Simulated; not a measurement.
# Ta4P6, revPBE: a self-consistent calculation at fixed positions

Program: an electronic-structure code (development build), plane waves with its own PAW datasets. The cell is a known structure type with other elements put in, at an estimated volume. It was generated, and needn't be a real material.

## Input

Lengths are in Å, energies in eV and positions fractional. Keys for the starting density, mixing and convergence are left out.

```yaml
crystal:
  lattice:
    - [5.804616, 0.0, 0.0]
    - [2.902308, -7.147608, 0.0]
    - [1.459886, 0.0, -4.391133]
  atoms:
    - { symbol: Ta, position: [0.1086, 0.7828, 0.0] }
    - { symbol: Ta, position: [0.8914, 0.2172, 0.0] }
    - { symbol: Ta, position: [0.5, 0.5, 0.5] }
    - { symbol: Ta, position: [0.0, 0.5, 0.5] }
    - { symbol: P, position: [0.6848, 0.0, 0.526] }
    - { symbol: P, position: [0.3152, 0.0, 0.474] }
    - { symbol: P, position: [0.5526, 0.2422, 0.8188] }
    - { symbol: P, position: [0.2052, 0.2422, 0.1812] }
    - { symbol: P, position: [0.4474, 0.7578, 0.1812] }
    - { symbol: P, position: [0.7948, 0.7578, 0.8188] }
kpoints:
  mp_grid: { grid: [4, 3, 4], shift: [0.5, 0.0, 0.0] }
magnetization:
  spin_polarized: false
scf:
  occupations: { method: cold, width: 0.1394 }
  lower_state_search: "off"
hamiltonian:
  pseudopotentials: { kind: paw }
  xc: revpbe
basis:
  ecutwfc: 420
```

## Result

- Free energy: -44306.2260 eV per cell, -4430.6226 eV per atom (its zero depends on the PAW datasets)
- Energy extrapolated to zero smearing: -44306.2278 eV per cell
- Valence electrons: 82
- k-points at the start of the run: 24
- Spin: not polarised

Electrons near each atom are the smooth valence density's integral over a sphere (radii in Å: Ta 1.40, P 1.39). The spheres may overlap, only waves up to 11 Å⁻¹ are summed, and the values aren't ionic charges.

| Atom | Electrons |
|---|---|
| Ta 1 | 11.27 |
| Ta 2 | 11.27 |
| Ta 3 | 11.35 |
| Ta 4 | 11.35 |
| P 5 | 4.87 |
| P 6 | 4.87 |
| P 7 | 5.29 |
| P 8 | 5.29 |
| P 9 | 5.29 |
| P 10 | 5.29 |

Long-wave Fourier components of the smooth valence density, as its integral over the cell times exp(-iG·r), in electrons:

| h k l | d, Å | Re | Im |
|---|---|---|---|
| 0 1 0 | 7.148 | -8.98 | 0.00 |
| 1 0 0 | 5.140 | 8.09 | 0.00 |
| 1 1 0 | 5.140 | 8.10 | 0.00 |
| 0 0 1 | 4.391 | -0.79 | 0.00 |
| 1 0 1 | 3.964 | 6.49 | 0.00 |
| 1 1 1 | 3.964 | 6.49 | 0.00 |
| 0 1 1 | 3.741 | 14.9 | 0.00 |
| 0 1 -1 | 3.741 | 14.9 | 0.00 |
| 1 2 0 | 3.604 | -6.22 | 0.00 |
| 1 -1 0 | 3.604 | -6.22 | 0.00 |
| 0 2 0 | 3.574 | -3.64 | 0.00 |
| 1 2 1 | 3.119 | -0.23 | 0.00 |
| 1 -1 1 | 3.119 | -0.23 | 0.00 |
| 1 0 -1 | 2.939 | 14.9 | 0.00 |

This state isn't known to be the ground state.
